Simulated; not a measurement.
# Cu2Na6S4, PBE: a self-consistent calculation at fixed positions

Program: an electronic-structure code (development build), plane waves with its own PAW datasets. The cell is a known structure type with other elements put in, then strained and with its atoms displaced. It was generated, and needn't be a real material.

## Input

Lengths are in Å, energies in eV and positions fractional. Keys for the starting density, mixing and convergence are left out.

```yaml
crystal:
  lattice:
    - [0.049237, -0.056491, 6.745671]
    - [6.335073, -0.093123, 0.045553]
    - [3.051101, 6.218564, -3.40159]
  atoms:
    - { symbol: Cu, position: [0.023995, 0.016231, 0.00024] }
    - { symbol: Cu, position: [0.519858, 0.006327, 0.024284] }
    - { symbol: Na, position: [0.261066, 0.479088, 0.042391] }
    - { symbol: Na, position: [0.81417, 0.445828, 0.072322] }
    - { symbol: S, position: [0.12022, 0.178728, 0.233234] }
    - { symbol: S, position: [0.9024, 0.823185, 0.751876] }
    - { symbol: S, position: [0.417679, 0.429963, 0.732775] }
    - { symbol: S, position: [0.652714, 0.590922, 0.256289] }
    - { symbol: Na, position: [0.497262, 0.789035, 0.430205] }
    - { symbol: Na, position: [0.056445, 0.251793, 0.554818] }
    - { symbol: Na, position: [0.532038, 0.238446, 0.537761] }
    - { symbol: Na, position: [0.951013, 0.773787, 0.460999] }
kpoints:
  mp_grid: { grid: [3, 3, 3], shift: [0.5, 0.0, 0.0] }
magnetization:
  spin_polarized: false
scf:
  occupations: { method: fermi_dirac }
  lower_state_search: "off"
hamiltonian:
  pseudopotentials: { kind: paw }
  xc: pbe
basis:
  ecutwfc: 420
```

## Result

- Free energy: -25784.7430 eV per cell, -2148.7286 eV per atom (its zero depends on the PAW datasets)
- Energy extrapolated to zero smearing: -25784.7429 eV per cell
- Valence electrons: 116
- k-points at the start of the run: 14
- Spin: not polarised

Electrons near each atom are the smooth valence density's integral over a sphere (radii in Å: Cu 1.40, Na 1.40, S 1.32). The spheres may overlap, only waves up to 11 Å⁻¹ are summed, and the values aren't ionic charges.

| Atom | Electrons |
|---|---|
| Cu 1 | 18.28 |
| Cu 2 | 18.14 |
| Na 3 | 8.45 |
| Na 4 | 8.67 |
| S 5 | 5.46 |
| S 6 | 5.29 |
| S 7 | 5.25 |
| S 8 | 5.37 |
| Na 9 | 8.34 |
| Na 10 | 8.30 |
| Na 11 | 8.33 |
| Na 12 | 8.40 |

Long-wave Fourier components of the smooth valence density, as its integral over the cell times exp(-iG·r), in electrons:

| h k l | d, Å | Re | Im |
|---|---|---|---|
| 0 0 1 | 6.234 | 19.4 | -9.09 |
| 1 0 -1 | 5.973 | 1.05 | -5.60 |
| 1 0 0 | 5.892 | 2.33 | 1.12 |
| 0 1 0 | 5.714 | 18.6 | -5.91 |
| 0 1 1 | 5.581 | 21.7 | -4.12 |
| 1 1 0 | 4.649 | -5.25 | -1.57 |
| 1 -1 -1 | 4.584 | -7.19 | -1.55 |
| 1 1 -1 | 3.787 | 18.4 | -8.24 |
| 1 -1 0 | 3.711 | 12.1 | 1.12 |
| 1 -1 -2 | 3.676 | -11.8 | -3.34 |
| 1 1 1 | 3.670 | -12.3 | 2.85 |
| 1 0 -2 | 3.564 | 2.81 | -1.56 |
| 0 1 -1 | 3.522 | 11.2 | -6.23 |
| 1 0 1 | 3.513 | 5.63 | -0.07 |

This state isn't known to be the ground state.
